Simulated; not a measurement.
# F6NiCs2, r2SCAN: a self-consistent calculation at fixed positions

Program: an electronic-structure code (development build), plane waves with its own PAW datasets. The cell is a known structure type with other elements put in, then strained and with its atoms displaced. It was generated, and needn't be a real material.

## Input

Lengths are in Å, energies in eV and positions fractional. Keys for the starting density, mixing and convergence are left out.

```yaml
crystal:
  lattice:
    - [-0.092485, 4.192996, 4.164877]
    - [4.269728, -0.113645, 4.186037]
    - [4.195441, 4.139869, -0.039357]
  atoms:
    - { symbol: F, position: [0.806092, 0.193104, 0.201157] }
    - { symbol: F, position: [0.196444, 0.800731, 0.202744] }
    - { symbol: F, position: [0.202774, 0.800542, 0.794054] }
    - { symbol: F, position: [0.790804, 0.212506, 0.799686] }
    - { symbol: F, position: [0.203726, 0.206738, 0.795161] }
    - { symbol: F, position: [0.801752, 0.795293, 0.214153] }
    - { symbol: Ni, position: [0.994944, 0.997864, 0.004914] }
    - { symbol: Cs, position: [0.247423, 0.25495, 0.249667] }
    - { symbol: Cs, position: [0.749662, 0.746552, 0.755494] }
kpoints:
  mp_grid: { grid: [4, 4, 4], shift: [0.0, 0.0, 0.0] }
magnetization:
  spin_polarized: false
scf:
  occupations: { method: tetrahedron }
  lower_state_search: "off"
hamiltonian:
  pseudopotentials: { kind: paw }
  xc: r2scan
basis:
  ecutwfc: 500
```

## Result

- Free energy: -22079.9914 eV per cell, -2453.3324 eV per atom (its zero depends on the PAW datasets)
- Valence electrons: 78
- k-points at the start of the run: 36
- Spin: not polarised

Electrons near each atom are the smooth valence density's integral over a sphere (radii in Å: F 0.96, Ni 1.38, Cs 1.40). The spheres may overlap, only waves up to 11 Å⁻¹ are summed, and the values aren't ionic charges.

| Atom | Electrons |
|---|---|
| F 1 | 6.80 |
| F 2 | 6.79 |
| F 3 | 6.76 |
| F 4 | 6.77 |
| F 5 | 6.76 |
| F 6 | 6.81 |
| Ni 7 | 21.29 |
| Cs 8 | 6.74 |
| Cs 9 | 6.74 |

Long-wave Fourier components of the smooth valence density, as the integral over the cell of the density times exp(-iG·r), in electrons:

| h k l | d, Å | Re | Im |
|---|---|---|---|
| 0 1 0 | 4.966 | 26.7 | 0.11 |
| 1 0 0 | 4.932 | 27.5 | 0.43 |
| 0 0 1 | 4.853 | 26.6 | -0.50 |
| 1 1 1 | 4.792 | 27.7 | 0.00 |
| 0 1 1 | 4.276 | 19.8 | -1.46 |
| 1 0 1 | 4.221 | 19.6 | -0.98 |
| 1 1 0 | 4.195 | 19.5 | 0.76 |
| 1 -1 0 | 3.065 | 12.6 | -0.13 |
| 1 0 -1 | 3.002 | 11.9 | 1.77 |
| 0 1 -1 | 2.997 | 11.5 | 0.80 |
| 1 2 1 | 2.987 | 12.3 | 0.01 |
| 2 1 1 | 2.954 | 12.2 | 0.70 |
| 1 1 2 | 2.947 | 11.9 | -1.32 |
| 0 2 1 | 2.599 | 9.61 | -0.87 |

This state isn't known to be the ground state. Spin polarisation was switched off, and a magnetic state may lie much lower.
